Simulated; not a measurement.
# O2Sn2Au2, a composed functional: a self-consistent calculation at fixed positions

Program: an electronic-structure code (development build), plane waves with its own PAW datasets. The cell is a known structure type with other elements put in, at an estimated volume. It was generated, and needn't be a real material.

## Input

Lengths are in Å, energies in eV and positions fractional. Keys for the starting density, mixing and convergence are left out.

```yaml
crystal:
  lattice:
    - [2.112961, 3.659754, 0.0]
    - [-2.112961, 3.659754, 0.0]
    - [0.0, 0.0, 6.898079]
  atoms:
    - { symbol: O, position: [0.0, 0.0, 0.02326] }
    - { symbol: O, position: [0.0, 0.0, 0.52326] }
    - { symbol: Sn, position: [0.6667, 0.6666, 0.8014] }
    - { symbol: Sn, position: [0.3334, 0.3333, 0.3014] }
    - { symbol: Au, position: [0.6667, 0.6666, 0.22] }
    - { symbol: Au, position: [0.3334, 0.3333, 0.72] }
kpoints:
  mp_grid: { grid: [5, 5, 3], shift: [0.0, 0.0, 0.0] }
magnetization:
  spin_polarized: false
scf:
  occupations: { method: methfessel_paxton, width: 0.1501 }
  lower_state_search: "off"
hamiltonian:
  pseudopotentials: { kind: paw }
  xc: { exchange: b88, correlation: pbe }
basis:
  ecutwfc: 420
```

## Result

- Free energy: -39599.9957 eV per cell, -6599.9993 eV per atom (its zero depends on the PAW datasets)
- Energy extrapolated to zero smearing: -39599.9939 eV per cell
- Valence electrons: 78
- k-points at the start of the run: 24
- Spin: not polarised

Electrons near each atom are the smooth valence density's integral over a sphere (radii in Å: O 0.95, Sn 1.40, Au 1.40). The spheres may overlap, only waves up to 11 Å⁻¹ are summed, and the values aren't ionic charges.

| Atom | Electrons |
|---|---|
| O 1 | 5.35 |
| O 2 | 5.35 |
| Sn 3 | 12.34 |
| Sn 4 | 12.34 |
| Au 5 | 18.03 |
| Au 6 | 18.03 |

Long-wave Fourier components of the smooth valence density, as its integral over the cell times exp(-iG·r), in electrons:

| h k l | d, Å | Re | Im |
|---|---|---|---|
| 0 1 0 | 3.660 | -12.9 | -0.01 |
| 1 0 0 | 3.660 | -12.9 | 0.01 |
| 1 1 0 | 3.660 | -12.9 | 0.00 |
| 0 0 2 | 3.449 | -29.5 | -1.40 |
| 0 1 1 | 3.233 | 7.07 | 8.73 |
| 0 1 -1 | 3.233 | -7.08 | 8.72 |
| 1 0 1 | 3.233 | 7.08 | 8.72 |
| 1 0 -1 | 3.233 | -7.07 | 8.73 |
| 1 1 1 | 3.233 | -7.07 | -8.72 |
| 1 1 -1 | 3.233 | 7.07 | -8.72 |
| 0 1 2 | 2.510 | 21.9 | -2.76 |
| 0 1 -2 | 2.510 | 21.9 | 2.77 |
| 1 0 2 | 2.510 | 21.9 | -2.77 |
| 1 0 -2 | 2.510 | 21.9 | 2.76 |

This state isn't known to be the ground state.
